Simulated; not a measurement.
# SHBr, BLYP: a self-consistent calculation at fixed positions

Program: an electronic-structure code (development build), plane waves with its own PAW datasets. The system is an isolated atom, molecule or cluster in a periodic box.

## Input

Lengths are in Å, energies in eV and positions fractional. Keys for the starting density, mixing and convergence are left out.

```yaml
crystal:
  lattice:
    - [13.415812, 0.0, 0.0]
    - [0.0, 12.431159, 0.0]
    - [0.0, 0.0, 13.560256]
  atoms:
    - { symbol: S, position: [0.525782126, 0.484510346, 0.528176077] }
    - { symbol: H, position: [0.584283403, 0.448644855, 0.588711619] }
    - { symbol: Br, position: [0.415716597, 0.551355145, 0.411288381] }
kpoints:
  mp_grid: { grid: [1, 1, 1], shift: [0.0, 0.0, 0.0] }
magnetization:
  spin_polarized: false
scf:
  occupations: { method: fermi_dirac, width: 0.0623 }
  lower_state_search: "off"
hamiltonian:
  pseudopotentials: { kind: paw }
  xc: blyp
basis:
  ecutwfc: 420
```

## Result

- Free energy: -3714.0237 eV per cell, -1238.0079 eV per atom (its zero depends on the PAW datasets)
- Energy extrapolated to zero smearing: -3713.9096 eV per cell
- Valence electrons: 14
- k-points at the start of the run: 1
- Spin: not polarised

Electrons near each atom are the smooth valence density's integral over a sphere (radii in Å: S 1.32, H 0.66, Br 1.40). The spheres may overlap, only waves up to 11 Å⁻¹ are summed, and the values aren't ionic charges.

| Atom | Electrons |
|---|---|
| S 1 | 5.46 |
| H 2 | 0.87 |
| Br 3 | 5.88 |

Long-wave Fourier components of the smooth valence density, as its integral over the cell times exp(-iG·r), in electrons:

| h k l | d, Å | Re | Im |
|---|---|---|---|
| 0 0 1 | 13.560 | -12.2 | -2.04 |
| 1 0 0 | 13.416 | -12.3 | -1.99 |
| 0 1 0 | 12.431 | -12.9 | 1.26 |
| 1 0 1 | 9.537 | 8.67 | 3.03 |
| 1 0 -1 | 9.537 | 12.8 | -0.07 |
| 0 1 1 | 9.163 | 12.5 | 0.83 |
| 0 1 -1 | 9.163 | 9.93 | -2.71 |
| 1 1 0 | 9.118 | 12.5 | 0.76 |
| 1 -1 0 | 9.118 | 10.1 | 2.70 |
| 1 1 1 | 7.567 | -10.1 | -2.32 |
| 1 1 -1 | 7.567 | -11.7 | 1.18 |
| 1 -1 1 | 7.567 | -5.96 | -2.89 |
| 1 -1 -1 | 7.567 | -11.8 | -1.07 |
| 0 0 2 | 6.780 | 7.75 | 2.70 |

This state isn't known to be the ground state.
